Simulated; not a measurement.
# As2, PBE0 with spin-orbit coupling: a self-consistent calculation at fixed positions

Program: an electronic-structure code (development build), plane waves with its own PAW datasets. The cell is a known structure type with other elements put in, then strained and with its atoms displaced. It was generated, and needn't be a real material.

## Input

Lengths are in Å, energies in eV and positions fractional. Keys for the starting density, mixing and convergence are left out.

```yaml
crystal:
  lattice:
    - [1.922476, 3.461406, -0.054518]
    - [-1.980231, 3.494751, 0.050429]
    - [-0.072029, -2.32077, 3.599102]
  atoms:
    - { symbol: As, position: [0.208441, 0.285386, 0.766308] }
    - { symbol: As, position: [0.766212, 0.735016, 0.266256] }
kpoints:
  mp_grid: { grid: [3, 3, 3], shift: [0, 0, 0] }
magnetization:
  noncollinear: true
  spin_orbit: true
scf:
  occupations: { method: fermi_dirac }
hamiltonian:
  pseudopotentials: { kind: paw_fr }
  xc: pbe0
basis:
  ecutwfc: 420
```

## Result

The hybrid ran on the mesh above. Its free energy and density were then corrected to a 6×5×5 mesh, by adding the change that a PBE run showed between the two meshes.

- Free energy: -9712.1720 eV per cell, -4856.0860 eV per atom (its zero depends on the PAW datasets)
- Valence electrons: 30
- k-points at the start of the run: 14
- Spin: spinor wavefunctions, with every site's spin moment under 0.01 μB

Electrons near each atom are the smooth valence density's integral over a sphere (radii in Å: As 1.40). The spheres may overlap, only waves up to 11 Å⁻¹ are summed, and the values aren't ionic charges.

| Atom | Electrons |
|---|---|
| As 1 | 13.68 |
| As 2 | 13.68 |

Long-wave Fourier components of the smooth valence density, as its integral over the cell times exp(-iG·r), in electrons:

| h k l | d, Å | Re | Im |
|---|---|---|---|
| 1 1 -1 | 3.312 | -0.49 | -0.06 |
| 0 1 0 | 3.308 | -3.33 | 0.21 |
| 1 0 0 | 3.180 | 3.72 | 0.30 |
| 1 0 -1 | 2.923 | -18.9 | -3.48 |
| 1 1 0 | 2.920 | -19.5 | -0.30 |
| 0 1 -1 | 2.834 | -18.9 | -0.72 |
| 0 1 1 | 2.166 | 15.0 | -2.52 |
| 1 1 -2 | 2.132 | 14.8 | 3.31 |
| 1 0 1 | 2.061 | 14.4 | -0.33 |
| 1 2 -1 | 2.008 | 14.2 | 0.76 |
| 2 1 -1 | 1.978 | 13.5 | 2.71 |
| 1 -1 0 | 1.949 | 12.9 | 1.87 |
| 1 0 -2 | 1.857 | -2.17 | -0.63 |
| 1 1 1 | 1.831 | 0.29 | -0.03 |

This state isn't known to be the ground state.
